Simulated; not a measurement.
# Nb2Ge2Ba, PBE: a self-consistent calculation at fixed positions

Program: an electronic-structure code (development build), plane waves with its own PAW datasets. The cell is a known structure type with other elements put in, at an estimated volume. It was generated, and needn't be a real material.

## Input

Lengths are in Å, energies in eV and positions fractional. Keys for the starting density, mixing and convergence are left out.

```yaml
crystal:
  lattice:
    - [0.0, 4.64960348, 0.0]
    - [4.64960348, 0.0, 0.0]
    - [2.32480224, 2.32480224, -5.64025881]
  atoms:
    - { symbol: Nb, position: [0.75, 0.25, 0.5] }
    - { symbol: Nb, position: [0.25, 0.75, 0.5] }
    - { symbol: Ge, position: [0.386, 0.386, 0.228] }
    - { symbol: Ge, position: [0.614, 0.614, 0.772] }
    - { symbol: Ba, position: [0.0, 0.0, 0.0] }
kpoints:
  mp_grid: { grid: [4, 4, 3], shift: [0.5, 0.5, 0.0] }
magnetization:
  spin_polarized: false
scf:
  occupations: { method: fermi_dirac }
  lower_state_search: "off"
hamiltonian:
  pseudopotentials: { kind: paw }
  xc: pbe
basis:
  ecutwfc: 420
```

## Result

- Free energy: -23644.6735 eV per cell, -4728.9347 eV per atom (its zero depends on the PAW datasets)
- Energy extrapolated to zero smearing: -23644.5917 eV per cell
- Valence electrons: 64
- k-points at the start of the run: 16
- Spin: not polarised

Electrons near each atom are the smooth valence density's integral over a sphere (radii in Å: Nb 1.40, Ge 1.40, Ba 1.40). The spheres may overlap, only waves up to 11 Å⁻¹ are summed, and the values aren't ionic charges.

| Atom | Electrons |
|---|---|
| Nb 1 | 11.13 |
| Nb 2 | 11.13 |
| Ge 3 | 13.08 |
| Ge 4 | 13.08 |
| Ba 5 | 7.39 |

Long-wave Fourier components of the smooth valence density, as its integral over the cell times exp(-iG·r), in electrons:

| h k l | d, Å | Re | Im |
|---|---|---|---|
| 0 0 1 | 5.640 | -10.7 | 0.00 |
| 0 1 0 | 4.299 | -11.6 | 0.00 |
| 0 1 1 | 4.299 | -11.6 | 0.00 |
| 1 0 0 | 4.299 | -11.6 | 0.00 |
| 1 0 1 | 4.299 | -11.6 | 0.00 |
| 1 1 1 | 3.288 | 9.60 | 0.00 |
| 1 -1 0 | 3.288 | 9.61 | 0.00 |
| 0 1 2 | 2.924 | 13.7 | 0.00 |
| 0 1 -1 | 2.924 | 13.7 | 0.00 |
| 1 0 2 | 2.924 | 13.7 | 0.00 |
| 1 0 -1 | 2.924 | 13.7 | 0.00 |
| 1 1 0 | 2.840 | 18.2 | 0.00 |
| 1 1 2 | 2.840 | 18.2 | 0.00 |
| 1 -1 1 | 2.840 | 18.2 | 0.00 |

This state isn't known to be the ground state.
